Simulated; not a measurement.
# Na2As2Hg, a composed functional: a self-consistent calculation at fixed positions

Program: an electronic-structure code (development build), plane waves with its own PAW datasets. The cell is a known structure type with other elements put in, at an estimated volume. It was generated, and needn't be a real material.

## Input

Lengths are in Å, energies in eV and positions fractional. Keys for the starting density, mixing and convergence are left out.

```yaml
crystal:
  lattice:
    - [0.0, 3.821213, 0.0]
    - [3.821213, 0.0, 0.0]
    - [1.910606, 1.910606, -7.445375]
  atoms:
    - { symbol: Na, position: [0.325, 0.325, 0.35] }
    - { symbol: Na, position: [0.675, 0.675, 0.65] }
    - { symbol: As, position: [0.148, 0.148, 0.704] }
    - { symbol: As, position: [0.852, 0.852, 0.296] }
    - { symbol: Hg, position: [0.0, 0.0, 0.0] }
kpoints:
  mp_grid: { grid: [3, 3, 2], shift: [0, 0, 0] }
magnetization:
  spin_polarized: false
scf:
  occupations: { method: fermi_dirac }
hamiltonian:
  pseudopotentials: { kind: paw }
  xc:
    exchange: pbe
    correlation: pbe
    exx: { coeff: 0.143, omega: 0.109 }
basis:
  ecutwfc: 420
```

## Result

The hybrid ran on the mesh above. Its free energy and density were then corrected to a 5×5×3 mesh, by adding the change that a PBE run showed between the two meshes.

- Free energy: -26500.1662 eV per cell, -5300.0332 eV per atom (its zero depends on the PAW datasets)
- Valence electrons: 68
- k-points at the start of the run: 8
- Spin: not polarised

Electrons near each atom are the smooth valence density's integral over a sphere (radii in Å: Na 1.40, As 1.40, Hg 1.40). The spheres may overlap, only waves up to 11 Å⁻¹ are summed, and the values aren't ionic charges.

| Atom | Electrons |
|---|---|
| Na 1 | 8.55 |
| Na 2 | 8.55 |
| As 3 | 14.36 |
| As 4 | 14.36 |
| Hg 5 | 19.06 |

Long-wave Fourier components of the smooth valence density, as its integral over the cell times exp(-iG·r), in electrons:

| h k l | d, Å | Re | Im |
|---|---|---|---|
| 0 0 1 | 7.445 | 0.46 | 0.00 |
| 0 0 2 | 3.723 | -9.13 | 0.00 |
| 0 1 0 | 3.701 | 21.6 | 0.00 |
| 0 1 1 | 3.701 | 21.6 | 0.00 |
| 1 0 0 | 3.701 | 21.6 | 0.00 |
| 1 0 1 | 3.701 | 21.6 | 0.00 |
| 0 1 2 | 3.028 | 6.76 | 0.00 |
| 0 1 -1 | 3.028 | 6.75 | 0.00 |
| 1 0 2 | 3.028 | 6.76 | 0.00 |
| 1 0 -1 | 3.028 | 6.75 | 0.00 |
| 1 1 1 | 2.702 | 42.6 | 0.00 |
| 1 -1 0 | 2.702 | 42.7 | 0.00 |
| 1 1 0 | 2.540 | -1.69 | 0.00 |
| 1 1 2 | 2.540 | -1.69 | 0.00 |

This state isn't known to be the ground state.
